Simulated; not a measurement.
# Ba2DyOsO6, PBE +U: a self-consistent calculation at fixed positions

Program: an electronic-structure code (development build), plane waves with its own PAW datasets. The cell is a known structure type with other elements put in, at an estimated volume. It was generated, and needn't be a real material.

## Input

Lengths are in Å, energies in eV and positions fractional. Keys for the starting density, mixing and convergence are left out.

```yaml
crystal:
  lattice:
    - [0.0, 4.25078324, 4.25078324]
    - [4.25078324, 0.0, 4.25078324]
    - [4.25078324, 4.25078324, 0.0]
  atoms:
    - { symbol: Ba, position: [0.25, 0.25, 0.25] }
    - { symbol: Ba, position: [0.75, 0.75, 0.75] }
    - { symbol: Dy, position: [0.5, 0.5, 0.5], spin: 5.0 }
    - { symbol: Os, position: [0.0, 0.0, 0.0], spin: -2.0 }
    - { symbol: O, position: [0.767, 0.233, 0.233] }
    - { symbol: O, position: [0.233, 0.767, 0.233] }
    - { symbol: O, position: [0.233, 0.767, 0.767] }
    - { symbol: O, position: [0.767, 0.233, 0.767] }
    - { symbol: O, position: [0.233, 0.233, 0.767] }
    - { symbol: O, position: [0.767, 0.767, 0.233] }
kpoints:
  mp_grid: { grid: [4, 4, 4], shift: [0.0, 0.0, 0.0] }
magnetization:
  spin_polarized: true
scf:
  occupations: { method: cold, width: 0.0205 }
hamiltonian:
  pseudopotentials: { kind: paw }
  xc: pbe
  hubbard:
    projectors: all-electron-ortho-atomic
    sites:
      - { species: Dy, l: f, u_eff: 7.17 }
      - { species: Os, l: d, u_eff: 3.22 }
basis:
  ecutwfc: 420
```

## Result

- Free energy: -37299.8503 eV per cell, -3729.9850 eV per atom (its zero depends on the PAW datasets)
- Energy extrapolated to zero smearing: -37299.8503 eV per cell
- Valence electrons: 92
- k-points at the start of the run: 36 (the crystal's symmetry wasn't imposed)
- Spin: collinear
- Total spin moment of the cell: about 2.0 μB

Electrons near each atom are the smooth valence density's integral over a sphere (radii in Å: Ba 1.40, Dy 1.40, Os 1.40, O 0.95). The spheres may overlap, only waves up to 11 Å⁻¹ are summed, and the values aren't ionic charges. The spin moments are the program's own, from other spheres that don't overlap.

| Atom | Electrons | Spin moment, μB |
|---|---|---|
| Ba 1 | 7.35 | -0.01 |
| Ba 2 | 7.35 | -0.01 |
| Dy 3 | 17.92 | 4.91 |
| Os 4 | 15.32 | -1.41 |
| O 5 | 5.69 | -0.10 |
| O 6 | 5.69 | -0.10 |
| O 7 | 5.69 | -0.10 |
| O 8 | 5.69 | -0.10 |
| O 9 | 5.69 | -0.10 |
| O 10 | 5.69 | -0.10 |

Long-wave Fourier components of the smooth valence density, as its integral over the cell times exp(-iG·r), in electrons:

| h k l | d, Å | Re | Im |
|---|---|---|---|
| 0 0 1 | 4.908 | -0.26 | 0.00 |
| 0 1 0 | 4.908 | -0.26 | 0.00 |
| 1 0 0 | 4.908 | -0.26 | 0.00 |
| 1 1 1 | 4.908 | -0.26 | 0.00 |
| 0 1 1 | 4.251 | 26.5 | 0.00 |
| 1 0 1 | 4.251 | 26.5 | 0.00 |
| 1 1 0 | 4.251 | 26.5 | 0.00 |
| 0 1 -1 | 3.006 | 19.5 | 0.00 |
| 1 0 -1 | 3.006 | 19.5 | 0.00 |
| 1 1 2 | 3.006 | 19.5 | 0.00 |
| 1 -1 0 | 3.006 | 19.5 | 0.00 |
| 1 2 1 | 3.006 | 19.5 | 0.00 |
| 2 1 1 | 3.006 | 19.5 | 0.00 |
| 0 1 2 | 2.563 | -4.48 | 0.00 |

This state isn't known to be the ground state. An open f shell has many self-consistent states, and a run often ends in a higher one.
